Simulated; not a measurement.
# N2Lu2Br2Al, r2SCAN: a self-consistent calculation at fixed positions

Program: an electronic-structure code (development build), plane waves with its own PAW datasets. The cell is a crystal's, with a point defect. It was generated, and needn't be a real material.

## Input

Lengths are in Å, energies in eV and positions fractional. Keys for the starting density, mixing and convergence are left out.

```yaml
crystal:
  lattice:
    - [4.132374, 0.082333, 0.032554]
    - [0.082333, 4.01339, 0.062256]
    - [0.06562, 0.125492, 8.451859]
  atoms:
    - { symbol: "N", position: [0.97277, 0.018613, 0.01059] }
    - { symbol: "N", position: [0.575175, 0.443802, 0.99726] }
    - { symbol: Lu, position: [0.056386, 0.465397, 0.141672] }
    - { symbol: Lu, position: [0.519583, 0.951186, 0.850516] }
    - { symbol: Br, position: [0.939204, 0.44497, 0.671251] }
    - { symbol: Br, position: [0.507386, 0.954542, 0.343193] }
    - { symbol: Al, position: [0.037229, 0.920691, 0.489044] }
kpoints:
  mp_grid: { grid: [4, 5, 2], shift: [0.0, 0.0, 0.0] }
magnetization:
  spin_polarized: false
scf:
  occupations: { method: gaussian, width: 0.0318 }
  lower_state_search: "off"
hamiltonian:
  pseudopotentials: { kind: paw }
  xc: r2scan
basis:
  ecutwfc: 500
```

## Result

- Free energy: -36386.3237 eV per cell, -5198.0462 eV per atom (its zero depends on the PAW datasets)
- Energy extrapolated to zero smearing: -36386.3228 eV per cell
- Valence electrons: 77
- k-points at the start of the run: 22
- Spin: not polarised

Electrons near each atom are the smooth valence density's integral over a sphere (radii in Å: N 1.02, Lu 1.40, Br 1.40, Al 1.40). The spheres may overlap, only waves up to 11 Å⁻¹ are summed, and the values aren't ionic charges.

| Atom | Electrons |
|---|---|
| N 1 | 4.71 |
| N 2 | 4.71 |
| Lu 3 | 22.94 |
| Lu 4 | 22.85 |
| Br 5 | 6.19 |
| Br 6 | 6.24 |
| Al 7 | 2.21 |

Long-wave Fourier components of the smooth valence density, as its integral over the cell times exp(-iG·r), in electrons:

| h k l | d, Å | Re | Im |
|---|---|---|---|
| 0 0 1 | 8.448 | 29.7 | 0.58 |
| 0 0 2 | 4.224 | -4.48 | -0.41 |
| 1 0 0 | 4.130 | 0.23 | -0.28 |
| 0 1 0 | 4.010 | 0.83 | 0.07 |
| 1 0 1 | 3.732 | -8.27 | -24.1 |
| 1 0 -1 | 3.689 | 8.13 | 22.4 |
| 0 1 1 | 3.665 | -7.65 | 21.0 |
| 0 1 -1 | 3.581 | 3.88 | -23.7 |
| 1 0 2 | 2.975 | -4.88 | -35.2 |
| 0 1 2 | 2.953 | -10.6 | 33.9 |
| 1 1 0 | 2.936 | -31.0 | -3.38 |
| 1 0 -2 | 2.931 | 9.07 | 38.7 |
| 0 1 -2 | 2.866 | 9.19 | -37.0 |
| 1 -1 0 | 2.821 | -28.1 | 14.8 |

This state isn't known to be the ground state.
